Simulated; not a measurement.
# CuHg2Ti, a composed functional: a self-consistent calculation at fixed positions

Program: an electronic-structure code (development build), plane waves with its own PAW datasets. The cell is strained, with displaced atoms. It was generated, and needn't be a real material.

## Input

Lengths are in Å, energies in eV and positions fractional. Keys for the starting density, mixing and convergence are left out.

```yaml
crystal:
  lattice:
    - [-0.046595, 3.061601, 2.971585]
    - [2.986226, -0.115756, 3.040746]
    - [3.084885, 3.229421, -0.214415]
  atoms:
    - { symbol: Cu, position: [0.496426, 0.484554, 0.491798] }
    - { symbol: Hg, position: [0.743495, 0.745899, 0.764434] }
    - { symbol: Hg, position: [0.995287, 0.99405, 0.9945] }
    - { symbol: Ti, position: [0.254304, 0.253672, 0.259463] }
kpoints:
  mp_grid: { grid: [5, 5, 5], shift: [0.5, 0.0, 0.0] }
magnetization:
  spin_polarized: false
scf:
  occupations: { method: fermi_dirac, width: 0.0178 }
  lower_state_search: "off"
hamiltonian:
  pseudopotentials: { kind: paw }
  xc: { exchange: r2scan, correlation: pbesol }
basis:
  ecutwfc: 500
```

## Result

- Free energy: -36826.3837 eV per cell, -9206.5959 eV per atom (its zero depends on the PAW datasets)
- Energy extrapolated to zero smearing: -36826.3829 eV per cell
- Valence electrons: 71
- k-points at the start of the run: 63
- Spin: not polarised

Electrons near each atom are the smooth valence density's integral over a sphere (radii in Å: Cu 1.40, Hg 1.40, Ti 1.40). The spheres may overlap, only waves up to 11 Å⁻¹ are summed, and the values aren't ionic charges.

| Atom | Electrons |
|---|---|
| Cu 1 | 18.79 |
| Hg 2 | 19.01 |
| Hg 3 | 19.10 |
| Ti 4 | 10.98 |

Long-wave Fourier components of the smooth valence density, as its integral over the cell times exp(-iG·r), in electrons:

| h k l | d, Å | Re | Im |
|---|---|---|---|
| 0 0 1 | 3.789 | -0.45 | 5.76 |
| 0 1 0 | 3.630 | -1.92 | 5.01 |
| 1 0 0 | 3.535 | -2.32 | 5.98 |
| 1 1 1 | 3.461 | -0.86 | -7.13 |
| 1 0 1 | 3.193 | 7.34 | 3.29 |
| 1 1 0 | 3.102 | 7.27 | 2.17 |
| 0 1 1 | 3.056 | 7.23 | 4.55 |
| 0 1 -1 | 2.331 | 37.7 | 1.94 |
| 1 0 -1 | 2.229 | 35.9 | 0.96 |
| 1 1 2 | 2.223 | 35.3 | 2.00 |
| 1 -1 0 | 2.193 | 35.3 | -0.87 |
| 2 1 1 | 2.132 | 33.8 | 2.86 |
| 1 2 1 | 2.128 | 33.5 | 3.68 |
| 1 0 2 | 1.979 | -4.01 | -3.46 |

This state isn't known to be the ground state.
